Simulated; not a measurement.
# TlRb, PBE: a self-consistent calculation at fixed positions

Program: an electronic-structure code (development build), plane waves with its own PAW datasets. The cell is a known structure type with other elements put in, then strained and with its atoms displaced. It was generated, and needn't be a real material.

## Input

Lengths are in Å, energies in eV and positions fractional. Keys for the starting density, mixing and convergence are left out.

```yaml
crystal:
  lattice:
    - [4.30423, 0.015147, 0.001006]
    - [0.015147, 4.321528, -0.005539]
    - [0.001006, -0.005539, 4.292978]
  atoms:
    - { symbol: Tl, position: [0.987282, 0.908194, 0.96467] }
    - { symbol: Rb, position: [0.505672, 0.46167, 0.453095] }
kpoints:
  mp_grid: { grid: [4, 4, 4], shift: [0.5, 0.5, 0.0] }
magnetization:
  spin_polarized: false
scf:
  occupations: { method: fermi_dirac }
  lower_state_search: "off"
hamiltonian:
  pseudopotentials: { kind: paw }
  xc: pbe
basis:
  ecutwfc: 420
```

## Result

- Free energy: -14711.3181 eV per cell, -7355.6591 eV per atom (its zero depends on the PAW datasets)
- Energy extrapolated to zero smearing: -14711.2794 eV per cell
- Valence electrons: 22
- k-points at the start of the run: 32
- Spin: not polarised

Electrons near each atom are the smooth valence density's integral over a sphere (radii in Å: Tl 1.40, Rb 1.40). The spheres may overlap, only waves up to 11 Å⁻¹ are summed, and the values aren't ionic charges.

| Atom | Electrons |
|---|---|
| Tl 1 | 11.23 |
| Rb 2 | 7.48 |

Long-wave Fourier components of the smooth valence density, as its integral over the cell times exp(-iG·r), in electrons:

| h k l | d, Å | Re | Im |
|---|---|---|---|
| 0 1 0 | 4.321 | 2.11 | 3.69 |
| 1 0 0 | 4.304 | 3.42 | 0.95 |
| 0 0 1 | 4.293 | 3.48 | 0.35 |
| 1 1 0 | 3.060 | 9.71 | 5.16 |
| 0 1 -1 | 3.050 | 10.8 | 2.21 |
| 0 1 1 | 3.042 | 8.49 | 7.16 |
| 1 0 1 | 3.040 | 10.7 | 3.15 |
| 1 -1 0 | 3.039 | 10.2 | -4.47 |
| 1 0 -1 | 3.039 | 10.9 | -2.35 |
| 1 1 -1 | 2.494 | 1.79 | 2.59 |
| 1 1 1 | 2.490 | 0.70 | 2.68 |
| 1 -1 1 | 2.483 | 2.08 | -1.53 |
| 1 -1 -1 | 2.478 | 1.43 | -1.87 |
| 0 2 0 | 2.161 | 3.80 | 5.08 |

This state isn't known to be the ground state.
